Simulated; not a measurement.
# Bi2Cl8, a composed functional: a self-consistent calculation at fixed positions

Program: an electronic-structure code (development build), plane waves with its own PAW datasets. The cell is a known structure type with other elements put in, then strained and with its atoms displaced. It was generated, and needn't be a real material.

## Input

Lengths are in Å, energies in eV and positions fractional. Keys for the starting density, mixing and convergence are left out.

```yaml
crystal:
  lattice:
    - [0.082827, 5.390726, -0.09752]
    - [2.637402, -2.752091, 5.434861]
    - [7.647344, 2.915026, -5.282202]
  atoms:
    - { symbol: Bi, position: [0.291792, 0.771986, 0.762599] }
    - { symbol: Bi, position: [0.730039, 0.228458, 0.26748] }
    - { symbol: Cl, position: [0.871567, 0.41706, 0.686812] }
    - { symbol: Cl, position: [0.12, 0.102497, 0.78652] }
    - { symbol: Cl, position: [0.149284, 0.590527, 0.292356] }
    - { symbol: Cl, position: [0.863295, 0.942298, 0.179415] }
    - { symbol: Cl, position: [0.348804, 0.66236, 0.938606] }
    - { symbol: Cl, position: [0.635914, 0.817408, 0.556576] }
    - { symbol: Cl, position: [0.65875, 0.329593, 0.04909] }
    - { symbol: Cl, position: [0.336529, 0.169596, 0.473611] }
kpoints:
  mp_grid: { grid: [4, 3, 2], shift: [0.0, 0.5, 0.0] }
magnetization:
  spin_polarized: false
scf:
  occupations: { method: cold, width: 0.0803 }
  lower_state_search: "off"
hamiltonian:
  pseudopotentials: { kind: paw }
  xc: { exchange: b88, correlation: lda }
basis:
  ecutwfc: 420
```

## Result

- Free energy: -33893.7055 eV per cell, -3389.3705 eV per atom (its zero depends on the PAW datasets)
- Energy extrapolated to zero smearing: -33893.6986 eV per cell
- Valence electrons: 86
- k-points at the start of the run: 14
- Spin: not polarised

Electrons near each atom are the smooth valence density's integral over a sphere (radii in Å: Bi 1.40, Cl 1.28). The spheres may overlap, only waves up to 11 Å⁻¹ are summed, and the values aren't ionic charges.

| Atom | Electrons |
|---|---|
| Bi 1 | 13.01 |
| Bi 2 | 12.94 |
| Cl 3 | 6.16 |
| Cl 4 | 6.13 |
| Cl 5 | 6.18 |
| Cl 6 | 6.36 |
| Cl 7 | 6.37 |
| Cl 8 | 6.32 |
| Cl 9 | 6.17 |
| Cl 10 | 6.22 |

Long-wave Fourier components of the smooth valence density, as its integral over the cell times exp(-iG·r), in electrons:

| h k l | d, Å | Re | Im |
|---|---|---|---|
| 0 0 1 | 9.134 | -0.66 | 1.93 |
| 0 1 0 | 5.955 | 2.66 | -1.25 |
| 0 1 -1 | 5.343 | 14.4 | 2.31 |
| 1 -1 1 | 4.883 | -3.03 | 2.70 |
| 1 0 0 | 4.739 | -2.18 | -0.20 |
| 1 0 1 | 4.699 | 21.9 | -1.88 |
| 0 1 1 | 4.697 | -20.6 | 1.97 |
| 1 -1 0 | 4.646 | -21.5 | 4.11 |
| 0 0 2 | 4.567 | -20.4 | 0.13 |
| 1 -1 2 | 4.032 | 18.7 | -8.00 |
| 0 1 -2 | 3.897 | -1.52 | 0.85 |
| 1 0 -1 | 3.843 | -18.6 | 0.90 |
| 1 0 2 | 3.779 | 1.80 | -0.85 |
| 1 -1 -1 | 3.659 | -1.07 | -0.09 |

This state isn't known to be the ground state.
